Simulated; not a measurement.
# Na2I2Au, a composed functional: a self-consistent calculation at fixed positions

Program: an electronic-structure code (development build), plane waves with its own PAW datasets. The cell is a known structure type with other elements put in, then strained and with its atoms displaced. It was generated, and needn't be a real material.

## Input

Lengths are in Å, energies in eV and positions fractional. Keys for the starting density, mixing and convergence are left out.

```yaml
crystal:
  lattice:
    - [-0.041651, 3.913918, 0.063894]
    - [5.812122, -0.061228, -0.039463]
    - [2.926497, 1.828138, -5.894175]
  atoms:
    - { symbol: Na, position: [0.316932, 0.360297, 0.338685] }
    - { symbol: Na, position: [0.61662, 0.679622, 0.653013] }
    - { symbol: I, position: [0.38511, 0.877508, 0.300184] }
    - { symbol: I, position: [0.673978, 0.151192, 0.704314] }
    - { symbol: Au, position: [0.056694, 0.005517, 0.974735] }
kpoints:
  mp_grid: { grid: [5, 4, 3], shift: [0.5, 0.0, 0.5] }
magnetization:
  spin_polarized: false
scf:
  occupations: { method: cold, width: 0.0146 }
  lower_state_search: "off"
hamiltonian:
  pseudopotentials: { kind: paw }
  xc: { exchange: rpbe, correlation: pbe }
basis:
  ecutwfc: 420
```

## Result

- Free energy: -31184.9906 eV per cell, -6236.9981 eV per atom (its zero depends on the PAW datasets)
- Energy extrapolated to zero smearing: -31184.9906 eV per cell
- Valence electrons: 71
- k-points at the start of the run: 31
- Spin: not polarised

Electrons near each atom are the smooth valence density's integral over a sphere (radii in Å: Na 1.40, I 1.40, Au 1.40). The spheres may overlap, only waves up to 11 Å⁻¹ are summed, and the values aren't ionic charges.

| Atom | Electrons |
|---|---|
| Na 1 | 8.35 |
| Na 2 | 8.42 |
| I 3 | 15.30 |
| I 4 | 15.40 |
| Au 5 | 18.08 |

Long-wave Fourier components of the smooth valence density, as its integral over the cell times exp(-iG·r), in electrons:

| h k l | d, Å | Re | Im |
|---|---|---|---|
| 0 0 1 | 5.904 | -1.15 | 2.49 |
| 0 1 1 | 5.241 | 24.3 | 1.07 |
| 0 1 0 | 5.186 | 25.8 | -1.09 |
| 1 0 0 | 3.750 | -9.71 | -3.88 |
| 1 0 1 | 3.678 | -4.54 | -1.16 |
| 0 1 2 | 3.279 | 4.67 | 5.07 |
| 1 -1 0 | 3.277 | 3.22 | 2.57 |
| 0 1 -1 | 3.239 | 5.97 | -2.94 |
| 1 1 1 | 3.214 | 4.88 | 4.73 |
| 0 0 2 | 2.952 | -10.5 | 3.84 |
| 1 -1 -1 | 2.908 | 10.6 | -7.86 |
| 0 2 1 | 2.905 | 42.9 | -5.64 |
| 1 1 0 | 2.846 | 9.24 | -5.70 |
| 1 -1 1 | 2.824 | 8.47 | -5.10 |

This state isn't known to be the ground state.
